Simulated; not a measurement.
# Ge, r2SCAN: a self-consistent calculation at fixed positions

Program: an electronic-structure code (development build), plane waves with its own PAW datasets. The system is an isolated atom, molecule or cluster in a periodic box.

## Input

Lengths are in Å, energies in eV and positions fractional. Keys for the starting density, mixing and convergence are left out.

```yaml
crystal:
  lattice:
    - [10.979765, 0.0, 0.0]
    - [0.0, 11.527867, 0.0]
    - [0.0, 0.0, 10.034355]
  atoms:
    - { symbol: Ge, position: [0.35583, 0.564096, 0.054369] }
kpoints:
  mp_grid: { grid: [1, 1, 1], shift: [0.0, 0.0, 0.0] }
magnetization:
  spin_polarized: false
scf:
  occupations: { method: fermi_dirac, width: 0.0395 }
  lower_state_search: "off"
hamiltonian:
  pseudopotentials: { kind: paw }
  xc: r2scan
basis:
  ecutwfc: 500
```

## Result

- Free energy: -4297.9515 eV per cell, -4297.9515 eV per atom (its zero depends on the PAW datasets)
- Energy extrapolated to zero smearing: -4297.8761 eV per cell
- Valence electrons: 14
- k-points at the start of the run: 1
- Spin: not polarised

Electrons near each atom are the smooth valence density's integral over a sphere (radii in Å: Ge 1.40). The spheres may overlap, only waves up to 11 Å⁻¹ are summed, and the values aren't ionic charges.

| Atom | Electrons |
|---|---|
| Ge 1 | 12.31 |

Long-wave Fourier components of the smooth valence density, as its integral over the cell times exp(-iG·r), in electrons:

| h k l | d, Å | Re | Im |
|---|---|---|---|
| 0 1 0 | 11.528 | -12.4 | 5.29 |
| 1 0 0 | 10.980 | -8.30 | -10.6 |
| 0 0 1 | 10.034 | 12.6 | -4.47 |
| 1 1 0 | 7.951 | 11.4 | 6.28 |
| 1 -1 0 | 7.951 | 3.37 | 12.6 |
| 0 1 1 | 7.569 | -9.51 | 8.76 |
| 0 1 -1 | 7.569 | -12.9 | 0.79 |
| 1 0 1 | 7.407 | -10.9 | -6.89 |
| 1 0 -1 | 7.407 | -4.09 | -12.2 |
| 1 1 1 | 6.232 | 12.3 | 2.01 |
| 1 1 -1 | 6.232 | 8.29 | 9.34 |
| 1 -1 1 | 6.232 | 7.09 | 10.3 |
| 1 -1 -1 | 6.232 | -0.99 | 12.5 |
| 0 2 0 | 5.764 | 8.50 | -8.85 |

This state isn't known to be the ground state.
